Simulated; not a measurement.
# Cl8Nb3S8, PBE: a self-consistent calculation at fixed positions

Program: an electronic-structure code (development build), plane waves with its own PAW datasets. The cell is a crystal's, with a point defect. It was generated, and needn't be a real material.

## Input

Lengths are in Å, energies in eV and positions fractional. Keys for the starting density, mixing and convergence are left out.

```yaml
crystal:
  lattice:
    - [6.787013, 5.540015, 6.383747]
    - [3.182504, -5.624157, -0.087154]
    - [2.450439, -0.091366, -6.440123]
  atoms:
    - { symbol: Cl, position: [0.213521, 0.796944, 0.464787] }
    - { symbol: Cl, position: [0.714197, 0.280631, 0.968621] }
    - { symbol: Cl, position: [0.476264, 0.050743, 0.268383] }
    - { symbol: Cl, position: [0.992162, 0.568858, 0.762702] }
    - { symbol: Cl, position: [0.273955, 0.690304, 0.047955] }
    - { symbol: Cl, position: [0.789353, 0.201698, 0.555971] }
    - { symbol: Cl, position: [0.009863, 0.39942, 0.266612] }
    - { symbol: Cl, position: [0.505527, 0.902948, 0.752748] }
    - { symbol: Nb, position: [0.064707, 0.807441, 0.069332] }
    - { symbol: Nb, position: [0.565524, 0.309526, 0.570508] }
    - { symbol: Nb, position: [0.932837, 0.197776, 0.942623] }
    - { symbol: S, position: [0.428114, 0.419016, 0.728688] }
    - { symbol: S, position: [0.911822, 0.934921, 0.250168] }
    - { symbol: S, position: [0.073659, 0.064178, 0.743631] }
    - { symbol: S, position: [0.562092, 0.56942, 0.227404] }
    - { symbol: S, position: [0.324621, 0.336715, 0.474951] }
    - { symbol: S, position: [0.809528, 0.825971, 0.982663] }
    - { symbol: S, position: [0.16528, 0.210346, 0.017072] }
    - { symbol: S, position: [0.681677, 0.674301, 0.535442] }
kpoints:
  mp_grid: { grid: [2, 3, 3], shift: [0.0, 0.5, 0.0] }
magnetization:
  spin_polarized: false
scf:
  occupations: { method: fermi_dirac, width: 0.0126 }
  lower_state_search: "off"
hamiltonian:
  pseudopotentials: { kind: paw }
  xc: pbe
basis:
  ecutwfc: 420
```

## Result

- Free energy: -29521.1996 eV per cell, -1553.7473 eV per atom (its zero depends on the PAW datasets)
- Energy extrapolated to zero smearing: -29521.1946 eV per cell
- Valence electrons: 143
- k-points at the start of the run: 10
- Spin: not polarised

Electrons near each atom are the smooth valence density's integral over a sphere (radii in Å: Cl 1.28, Nb 1.40, S 1.32). The spheres may overlap, only waves up to 11 Å⁻¹ are summed, and the values aren't ionic charges.

| Atom | Electrons |
|---|---|
| Cl 1 | 6.12 |
| Cl 2 | 6.20 |
| Cl 3 | 6.09 |
| Cl 4 | 6.20 |
| Cl 5 | 6.14 |
| Cl 6 | 6.20 |
| Cl 7 | 6.18 |
| Cl 8 | 6.10 |
| Nb 9 | 11.09 |
| Nb 10 | 11.15 |
| Nb 11 | 11.33 |
| S 12 | 5.59 |
| S 13 | 5.47 |
| S 14 | 5.29 |
| S 15 | 5.05 |
| S 16 | 5.52 |
| S 17 | 5.44 |
| S 18 | 5.36 |
| S 19 | 5.10 |

Long-wave Fourier components of the smooth valence density, as its integral over the cell times exp(-iG·r), in electrons:

| h k l | d, Å | Re | Im |
|---|---|---|---|
| 1 0 0 | 10.179 | 11.3 | 4.59 |
| 1 0 -1 | 6.411 | 38.2 | 2.40 |
| 0 0 1 | 6.409 | 9.62 | 4.28 |
| 0 1 0 | 6.311 | 3.14 | -10.2 |
| 1 -1 0 | 5.578 | -4.64 | -5.57 |
| 1 1 0 | 5.172 | 22.7 | 6.25 |
| 2 0 0 | 5.090 | 21.6 | -6.41 |
| 1 -1 -1 | 5.076 | 1.18 | 11.3 |
| 0 1 1 | 4.912 | 21.2 | 5.66 |
| 2 0 -1 | 4.788 | 5.64 | 1.65 |
| 1 0 1 | 4.785 | 21.1 | -5.98 |
| 2 -1 -1 | 4.245 | -3.50 | -7.39 |
| 0 1 -1 | 4.172 | -0.92 | 9.37 |
| 2 -1 0 | 4.136 | -4.93 | 10.1 |

This state isn't known to be the ground state.
